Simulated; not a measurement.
# In4Yb2, PBE: a self-consistent calculation at fixed positions

Program: an electronic-structure code (development build), plane waves with its own PAW datasets. The cell is a known structure type with other elements put in, then strained and with its atoms displaced. It was generated, and needn't be a real material.

## Input

Lengths are in Å, energies in eV and positions fractional. Keys for the starting density, mixing and convergence are left out.

```yaml
crystal:
  lattice:
    - [0.001957, 4.243896, 4.236008]
    - [4.251994, 0.003022, 4.234943]
    - [4.253027, 4.243864, 0.00199]
  atoms:
    - { symbol: In, position: [0.64033, 0.607112, 0.636101], spin: 0.0 }
    - { symbol: In, position: [0.142624, 0.619764, 0.643344], spin: 0.0 }
    - { symbol: In, position: [0.607595, 0.662161, 0.100378], spin: 0.0 }
    - { symbol: In, position: [0.628607, 0.128843, 0.62896], spin: 0.0 }
    - { symbol: Yb, position: [0.012754, 0.006155, 0.996746], spin: 1.0 }
    - { symbol: Yb, position: [0.274768, 0.263856, 0.222144], spin: -1.0 }
kpoints:
  mp_grid: { grid: [4, 4, 4], shift: [0.5, 0.5, 0.0] }
magnetization:
  spin_polarized: true
scf:
  occupations: { method: gaussian, width: 0.174 }
hamiltonian:
  pseudopotentials: { kind: paw }
  xc: pbe
basis:
  ecutwfc: 420
```

## Result

- Free energy: -49983.0467 eV per cell, -8330.5078 eV per atom (its zero depends on the PAW datasets)
- Energy extrapolated to zero smearing: -49983.0075 eV per cell
- Valence electrons: 100
- k-points at the start of the run: 32
- Spin: collinear, with every site's spin moment under 0.01 μB

Electrons near each atom are the smooth valence density's integral over a sphere (radii in Å: In 1.40, Yb 1.40). The spheres may overlap, only waves up to 11 Å⁻¹ are summed, and the values aren't ionic charges.

| Atom | Electrons |
|---|---|
| In 1 | 11.55 |
| In 2 | 11.54 |
| In 3 | 11.57 |
| In 4 | 11.56 |
| Yb 5 | 22.00 |
| Yb 6 | 22.01 |

Long-wave Fourier components of the smooth valence density, as the integral over the cell of the density times exp(-iG·r), in electrons:

| h k l | d, Å | Re | Im |
|---|---|---|---|
| 1 1 1 | 4.902 | 5.77 | 5.08 |
| 1 0 0 | 4.899 | 1.74 | -7.82 |
| 0 0 1 | 4.899 | 11.9 | -2.27 |
| 0 1 0 | 4.897 | 4.58 | -6.16 |
| 0 1 1 | 4.252 | 0.93 | -2.06 |
| 1 0 1 | 4.242 | -2.45 | -1.98 |
| 1 1 0 | 4.234 | 0.60 | 2.40 |
| 1 1 2 | 3.004 | 32.4 | -3.00 |
| 1 -1 0 | 3.002 | 32.2 | 0.24 |
| 1 2 1 | 3.001 | 32.2 | -7.23 |
| 1 0 -1 | 3.000 | 31.8 | -6.90 |
| 2 1 1 | 2.998 | 32.4 | -2.81 |
| 0 1 -1 | 2.996 | 32.5 | 0.11 |
| 1 2 2 | 2.563 | 24.8 | -25.4 |

This state isn't known to be the ground state.
